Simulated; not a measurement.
# PdF2Ag2, PBE: a self-consistent calculation at fixed positions

Program: an electronic-structure code (development build), plane waves with its own PAW datasets. The cell is a known structure type with other elements put in, then strained and with its atoms displaced. It was generated, and needn't be a real material.

## Input

Lengths are in Å, energies in eV and positions fractional. Keys for the starting density, mixing and convergence are left out.

```yaml
crystal:
  lattice:
    - [0.135938, 3.127757, -0.013777]
    - [4.784768, 0.205858, 0.014097]
    - [2.445038, 1.689473, -4.752963]
  atoms:
    - { symbol: Pd, position: [0.993528, 0.997873, 0.004685] }
    - { symbol: F, position: [0.389121, 0.873277, 0.279236] }
    - { symbol: F, position: [0.611791, 0.117045, 0.744542] }
    - { symbol: Ag, position: [0.36768, 0.368663, 0.28938] }
    - { symbol: Ag, position: [0.647085, 0.639519, 0.71645] }
kpoints:
  mp_grid: { grid: [6, 4, 4], shift: [0.5, 0.0, 0.0] }
magnetization:
  spin_polarized: false
scf:
  occupations: { method: fermi_dirac }
  lower_state_search: "off"
hamiltonian:
  pseudopotentials: { kind: paw }
  xc: pbe
basis:
  ecutwfc: 420
```

## Result

- Free energy: -23766.2791 eV per cell, -4753.2558 eV per atom (its zero depends on the PAW datasets)
- Energy extrapolated to zero smearing: -23766.2502 eV per cell
- Valence electrons: 70
- k-points at the start of the run: 48
- Spin: not polarised

Electrons near each atom are the smooth valence density's integral over a sphere (radii in Å: Pd 1.40, F 0.96, Ag 1.40). The spheres may overlap, only waves up to 11 Å⁻¹ are summed, and the values aren't ionic charges.

| Atom | Electrons |
|---|---|
| Pd 1 | 17.61 |
| F 2 | 6.74 |
| F 3 | 6.75 |
| Ag 4 | 17.94 |
| Ag 5 | 17.94 |

Long-wave Fourier components of the smooth valence density, as its integral over the cell times exp(-iG·r), in electrons:

| h k l | d, Å | Re | Im |
|---|---|---|---|
| 0 0 1 | 4.753 | 6.36 | -0.21 |
| 0 1 0 | 4.276 | 2.86 | 0.98 |
| 0 1 1 | 4.253 | 3.88 | 0.22 |
| 1 0 1 | 2.972 | -9.51 | 1.57 |
| 1 0 0 | 2.955 | -12.6 | 1.23 |
| 1 1 1 | 2.720 | 24.1 | -1.38 |
| 0 1 -1 | 2.648 | 22.9 | -0.51 |
| 0 1 2 | 2.631 | 22.9 | -0.77 |
| 1 -1 0 | 2.513 | 22.1 | 0.14 |
| 0 2 1 | 2.386 | 39.1 | -1.60 |
| 0 0 2 | 2.376 | -18.1 | 1.48 |
| 1 1 2 | 2.366 | 6.23 | 0.25 |
| 1 1 0 | 2.357 | 5.17 | 0.70 |
| 1 0 2 | 2.233 | 34.1 | -2.81 |

This state isn't known to be the ground state.
